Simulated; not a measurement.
# Th6Ge4, r2SCAN: a self-consistent calculation at fixed positions

Program: an electronic-structure code (development build), plane waves with its own PAW datasets. The cell is strained, with displaced atoms. It was generated, and needn't be a real material.

## Input

Lengths are in Å, energies in eV and positions fractional. Keys for the starting density, mixing and convergence are left out.

```yaml
crystal:
  lattice:
    - [7.979815, 0.013937, 0.051129]
    - [0.013937, 7.852906, -0.014375]
    - [0.02697, -0.007583, 4.32692]
  atoms:
    - { symbol: Th, position: [0.00537, 0.998524, 0.009307] }
    - { symbol: Th, position: [0.519522, 0.464411, 0.993087] }
    - { symbol: Th, position: [0.173367, 0.685564, 0.519163] }
    - { symbol: Th, position: [0.326636, 0.179785, 0.460993] }
    - { symbol: Th, position: [0.803751, 0.288426, 0.522568] }
    - { symbol: Th, position: [0.672828, 0.797802, 0.562764] }
    - { symbol: Ge, position: [0.378397, 0.923452, 0.976832] }
    - { symbol: Ge, position: [0.09822, 0.376446, 0.007119] }
    - { symbol: Ge, position: [0.620148, 0.109271, 0.020742] }
    - { symbol: Ge, position: [0.900566, 0.627939, 0.975248] }
kpoints:
  mp_grid: { grid: [3, 3, 4], shift: [0.0, 0.5, 0.5] }
magnetization:
  spin_polarized: false
scf:
  occupations: { method: fermi_dirac }
  lower_state_search: "off"
hamiltonian:
  pseudopotentials: { kind: paw }
  xc: r2scan
basis:
  ecutwfc: 500
```

## Result

- Free energy: -96684.7254 eV per cell, -9668.4725 eV per atom (its zero depends on the PAW datasets)
- Energy extrapolated to zero smearing: -96684.5916 eV per cell
- Valence electrons: 128
- k-points at the start of the run: 18
- Spin: not polarised

Electrons near each atom are the smooth valence density's integral over a sphere (radii in Å: Th 1.40, Ge 1.40). The spheres may overlap, only waves up to 11 Å⁻¹ are summed, and the values aren't ionic charges.

| Atom | Electrons |
|---|---|
| Th 1 | 8.63 |
| Th 2 | 8.60 |
| Th 3 | 8.48 |
| Th 4 | 8.58 |
| Th 5 | 8.57 |
| Th 6 | 8.50 |
| Ge 7 | 13.23 |
| Ge 8 | 13.09 |
| Ge 9 | 13.31 |
| Ge 10 | 13.19 |

Long-wave Fourier components of the smooth valence density, as its integral over the cell times exp(-iG·r), in electrons:

| h k l | d, Å | Re | Im |
|---|---|---|---|
| 1 0 0 | 7.979 | 1.04 | 1.47 |
| 0 1 0 | 7.853 | 4.49 | -4.18 |
| 1 1 0 | 5.607 | -17.5 | 2.17 |
| 1 -1 0 | 5.587 | -17.6 | -6.58 |
| 0 0 1 | 4.327 | 33.3 | 4.10 |
| 2 0 0 | 3.990 | 5.26 | -3.01 |
| 0 2 0 | 3.926 | 1.60 | -1.81 |
| 1 0 1 | 3.824 | -0.07 | 0.86 |
| 0 1 -1 | 3.795 | 8.93 | -1.14 |
| 0 1 1 | 3.784 | -3.84 | -4.18 |
| 1 0 -1 | 3.784 | 5.16 | -0.14 |
| 2 1 0 | 3.562 | -15.2 | 3.58 |
| 2 -1 0 | 3.552 | 7.87 | 3.98 |
| 1 2 0 | 3.528 | 8.66 | -5.97 |

This state isn't known to be the ground state.
